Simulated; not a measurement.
# RhHf, PBE0: a self-consistent calculation at fixed positions

Program: an electronic-structure code (development build), plane waves with its own PAW datasets. The cell is a known structure type with other elements put in, then strained and with its atoms displaced. It was generated, and needn't be a real material.

## Input

Lengths are in Å, energies in eV and positions fractional. Keys for the starting density, mixing and convergence are left out.

```yaml
crystal:
  lattice:
    - [3.16701, -0.038959, 0.001476]
    - [-0.038959, 3.205938, 0.009596]
    - [0.001476, 0.009596, 3.136333]
  atoms:
    - { symbol: Rh, position: [0.506945, 0.514057, 0.49991] }
    - { symbol: Hf, position: [0.011282, 0.022876, 0.018426] }
kpoints:
  mp_grid: { grid: [4, 4, 4], shift: [0, 0, 0] }
magnetization:
  spin_polarized: false
scf:
  occupations: { method: cold, width: 0.0996 }
hamiltonian:
  pseudopotentials: { kind: paw }
  xc: pbe0
basis:
  ecutwfc: 420
```

## Result

The hybrid ran on the mesh above. Its free energy and density were then corrected to a 6×6×6 mesh, by adding the change that a PBE run showed between the two meshes.

- Free energy: -22125.2251 eV per cell, -11062.6126 eV per atom (its zero depends on the PAW datasets)
- Valence electrons: 43
- k-points at the start of the run: 36
- Spin: not polarised

Electrons near each atom are the smooth valence density's integral over a sphere (radii in Å: Rh 1.40, Hf 1.40). The spheres may overlap, only waves up to 11 Å⁻¹ are summed, and the values aren't ionic charges.

| Atom | Electrons |
|---|---|
| Rh 1 | 16.66 |
| Hf 2 | 24.17 |

Long-wave Fourier components of the smooth valence density, as its integral over the cell times exp(-iG·r), in electrons:

| h k l | d, Å | Re | Im |
|---|---|---|---|
| 0 1 0 | 3.205 | 6.58 | -1.60 |
| 1 0 0 | 3.166 | 6.69 | -0.79 |
| 0 0 1 | 3.136 | 6.58 | -2.08 |
| 1 -1 0 | 2.281 | 21.9 | 1.37 |
| 0 1 1 | 2.248 | 21.1 | -4.21 |
| 0 1 -1 | 2.235 | 21.4 | -1.08 |
| 1 0 1 | 2.229 | 21.2 | -2.86 |
| 1 0 -1 | 2.227 | 21.4 | 0.27 |
| 1 1 0 | 2.225 | 21.0 | -3.91 |
| 1 -1 -1 | 1.848 | 5.06 | 1.81 |
| 1 -1 1 | 1.841 | 5.23 | -0.73 |
| 1 1 1 | 1.819 | 4.65 | -2.76 |
| 1 1 -1 | 1.811 | 5.16 | -0.33 |
| 0 2 0 | 1.603 | 12.8 | -3.27 |

This state isn't known to be the ground state.
